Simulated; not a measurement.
# KDyPt2, a composed functional: a self-consistent calculation at fixed positions

Program: an electronic-structure code (development build), plane waves with its own PAW datasets. The cell is a known structure type with other elements put in, at an estimated volume. It was generated, and needn't be a real material.

## Input

Lengths are in Å, energies in eV and positions fractional. Keys for the starting density, mixing and convergence are left out.

```yaml
crystal:
  lattice:
    - [3.876592, 0.0, 0.0]
    - [-1.938296, 3.357229, 0.0]
    - [-1.938296, 1.119076, 7.050404]
  atoms:
    - { symbol: K, position: [0.0, 0.0, 0.0] }
    - { symbol: Dy, position: [0.5, 0.5, 0.5] }
    - { symbol: Pt, position: [0.2343, 0.7657, 0.7029] }
    - { symbol: Pt, position: [0.7657, 0.2343, 0.2971] }
kpoints:
  mp_grid: { grid: [5, 5, 3], shift: [0.5, 0.5, 0.5] }
magnetization:
  spin_polarized: false
scf:
  occupations: { method: fermi_dirac }
  lower_state_search: "off"
hamiltonian:
  pseudopotentials: { kind: paw }
  xc: { exchange: { rpw86: 0.41, b88: 0.59 }, correlation: pbe }
basis:
  ecutwfc: 420
```

## Result

- Free energy: -37353.1281 eV per cell, -9338.2820 eV per atom (its zero depends on the PAW datasets)
- Energy extrapolated to zero smearing: -37352.7478 eV per cell
- Valence electrons: 65
- k-points at the start of the run: 24
- Spin: not polarised

Electrons near each atom are the smooth valence density's integral over a sphere (radii in Å: K 1.40, Dy 1.40, Pt 1.40). The spheres may overlap, only waves up to 11 Å⁻¹ are summed, and the values aren't ionic charges.

| Atom | Electrons |
|---|---|
| K 1 | 7.97 |
| Dy 2 | 18.30 |
| Pt 3 | 17.09 |
| Pt 4 | 17.09 |

Long-wave Fourier components of the smooth valence density, as its integral over the cell times exp(-iG·r), in electrons:

| h k l | d, Å | Re | Im |
|---|---|---|---|
| 0 0 1 | 7.050 | -19.8 | 0.00 |
| 0 0 2 | 3.525 | -0.88 | 0.00 |
| 0 1 0 | 3.316 | -5.66 | 0.00 |
| 1 0 0 | 3.316 | -5.66 | 0.00 |
| 1 -1 -1 | 3.316 | -5.66 | 0.00 |
| 0 1 1 | 3.200 | -4.09 | 0.00 |
| 1 0 -1 | 3.200 | -4.09 | 0.00 |
| 1 -1 0 | 3.200 | -4.09 | 0.00 |
| 1 0 1 | 2.834 | 36.0 | 0.00 |
| 1 -1 -2 | 2.834 | 36.0 | 0.00 |
| 0 1 -1 | 2.834 | 36.0 | 0.00 |
| 0 1 2 | 2.630 | 2.08 | 0.00 |
| 1 0 -2 | 2.630 | 2.08 | 0.00 |
| 1 -1 1 | 2.630 | 2.08 | 0.00 |

This state isn't known to be the ground state.
